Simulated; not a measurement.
# MnO, a composed functional: a self-consistent calculation at fixed positions

Program: an electronic-structure code (development build), plane waves with its own PAW datasets. The cell matches entry 1010436 of the Crystallography Open Database, at 1.028 times its volume per atom.

## Input

Lengths are in Å, energies in eV and positions fractional. Keys for the starting density, mixing and convergence are left out.

```yaml
crystal:
  lattice:
    - [0.0, 2.237522, 2.237522]
    - [2.237522, 0.0, 2.237522]
    - [2.237522, 2.237522, 0.0]
  atoms:
    - { symbol: Mn, position: [0.0, 0.0, 0.0], spin: 4.5 }
    - { symbol: O, position: [0.5, 0.5, 0.5] }
kpoints:
  mp_grid: { grid: [4, 4, 4], shift: [0, 0, 0] }
magnetization:
  spin_polarized: true
scf:
  occupations: { method: fermi_dirac, width: 0.1199 }
hamiltonian:
  pseudopotentials: { kind: paw }
  xc:
    exchange: pbe
    correlation: pbe
    exx: { coeff: 0.132, omega: 0.116 }
basis:
  ecutwfc: 420
```

## Result

The hybrid ran on the mesh above. Its free energy and density were then corrected to a 7×7×7 mesh, by adding the change that a PBE run showed between the two meshes.

- Free energy: -4466.2277 eV per cell, -2233.1138 eV per atom (its zero depends on the PAW datasets)
- Valence electrons: 21
- k-points at the start of the run: 8
- Spin: collinear
- Total spin moment of the cell: about 5.0 μB

Electrons near each atom are the smooth valence density's integral over a sphere (radii in Å: Mn 1.40, O 0.95). The spheres may overlap, only waves up to 11 Å⁻¹ are summed, and the values aren't ionic charges. The spin moments are the program's own, from other spheres that don't overlap.

| Atom | Electrons | Spin moment, μB |
|---|---|---|
| Mn 1 | 14.12 | 4.27 |
| O 2 | 5.69 | 0.24 |

Long-wave Fourier components of the smooth valence density, as its integral over the cell times exp(-iG·r), in electrons:

| h k l | d, Å | Re | Im |
|---|---|---|---|
| 0 0 1 | 2.584 | 5.38 | 0.00 |
| 0 1 0 | 2.584 | 5.38 | 0.00 |
| 1 0 0 | 2.584 | 5.38 | 0.00 |
| 1 1 1 | 2.584 | 5.38 | 0.00 |
| 0 1 1 | 2.237 | 11.9 | 0.00 |
| 1 0 1 | 2.237 | 11.9 | 0.00 |
| 1 1 0 | 2.237 | 11.9 | 0.00 |
| 0 1 -1 | 1.582 | 7.75 | 0.00 |
| 1 0 -1 | 1.582 | 7.75 | 0.00 |
| 1 1 2 | 1.582 | 7.75 | 0.00 |
| 1 2 1 | 1.582 | 7.75 | 0.00 |
| 1 -1 0 | 1.582 | 7.75 | 0.00 |
| 2 1 1 | 1.582 | 7.75 | 0.00 |
| 0 1 2 | 1.349 | 3.10 | 0.00 |

This state isn't known to be the ground state.
